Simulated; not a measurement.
# Ge2ThRu2, a composed functional: a self-consistent calculation at fixed positions

Program: an electronic-structure code (development build), plane waves with its own PAW datasets. The cell is a known structure type with other elements put in, at an estimated volume. It was generated, and needn't be a real material.

## Input

Lengths are in Å, energies in eV and positions fractional. Keys for the starting density, mixing and convergence are left out.

```yaml
crystal:
  lattice:
    - [0.0, 4.29142063, 0.0]
    - [4.29142063, 0.0, 0.0]
    - [2.14570981, 2.14570981, -4.94621033]
  atoms:
    - { symbol: Ge, position: [0.375, 0.375, 0.25] }
    - { symbol: Ge, position: [0.625, 0.625, 0.75] }
    - { symbol: Th, position: [0.0, 0.0, 0.0] }
    - { symbol: Ru, position: [0.75, 0.25, 0.5] }
    - { symbol: Ru, position: [0.25, 0.75, 0.5] }
kpoints:
  mp_grid: { grid: [5, 5, 4], shift: [0.5, 0.5, 0.5] }
magnetization:
  spin_polarized: false
scf:
  occupations: { method: fermi_dirac, width: 0.1228 }
  lower_state_search: "off"
hamiltonian:
  pseudopotentials: { kind: paw }
  xc: { exchange: { pbe: 0.69, b88: 0.31 }, correlation: pbesol }
basis:
  ecutwfc: 420
```

## Result

- Free energy: -33662.8400 eV per cell, -6732.5680 eV per atom (its zero depends on the PAW datasets)
- Energy extrapolated to zero smearing: -33662.7758 eV per cell
- Valence electrons: 72
- k-points at the start of the run: 30
- Spin: not polarised

Electrons near each atom are the smooth valence density's integral over a sphere (radii in Å: Ge 1.40, Th 1.40, Ru 1.40). The spheres may overlap, only waves up to 11 Å⁻¹ are summed, and the values aren't ionic charges.

| Atom | Electrons |
|---|---|
| Ge 1 | 13.50 |
| Ge 2 | 13.50 |
| Th 3 | 8.47 |
| Ru 4 | 15.38 |
| Ru 5 | 15.38 |

Long-wave Fourier components of the smooth valence density, as its integral over the cell times exp(-iG·r), in electrons:

| h k l | d, Å | Re | Im |
|---|---|---|---|
| 0 0 1 | 4.946 | -18.8 | 0.00 |
| 0 1 0 | 3.937 | -9.69 | 0.00 |
| 1 0 0 | 3.937 | -9.69 | 0.00 |
| 0 1 1 | 3.937 | -9.69 | 0.00 |
| 1 0 1 | 3.937 | -9.69 | 0.00 |
| 1 1 1 | 3.034 | 3.75 | 0.00 |
| 1 -1 0 | 3.034 | 3.74 | 0.00 |
| 0 1 -1 | 2.615 | 15.3 | 0.00 |
| 1 0 -1 | 2.615 | 15.3 | 0.00 |
| 0 1 2 | 2.615 | 15.3 | 0.00 |
| 1 0 2 | 2.615 | 15.3 | 0.00 |
| 1 1 0 | 2.587 | 19.2 | 0.00 |
| 1 -1 1 | 2.587 | 19.2 | 0.00 |
| 1 -1 -1 | 2.587 | 19.2 | 0.00 |

This state isn't known to be the ground state.
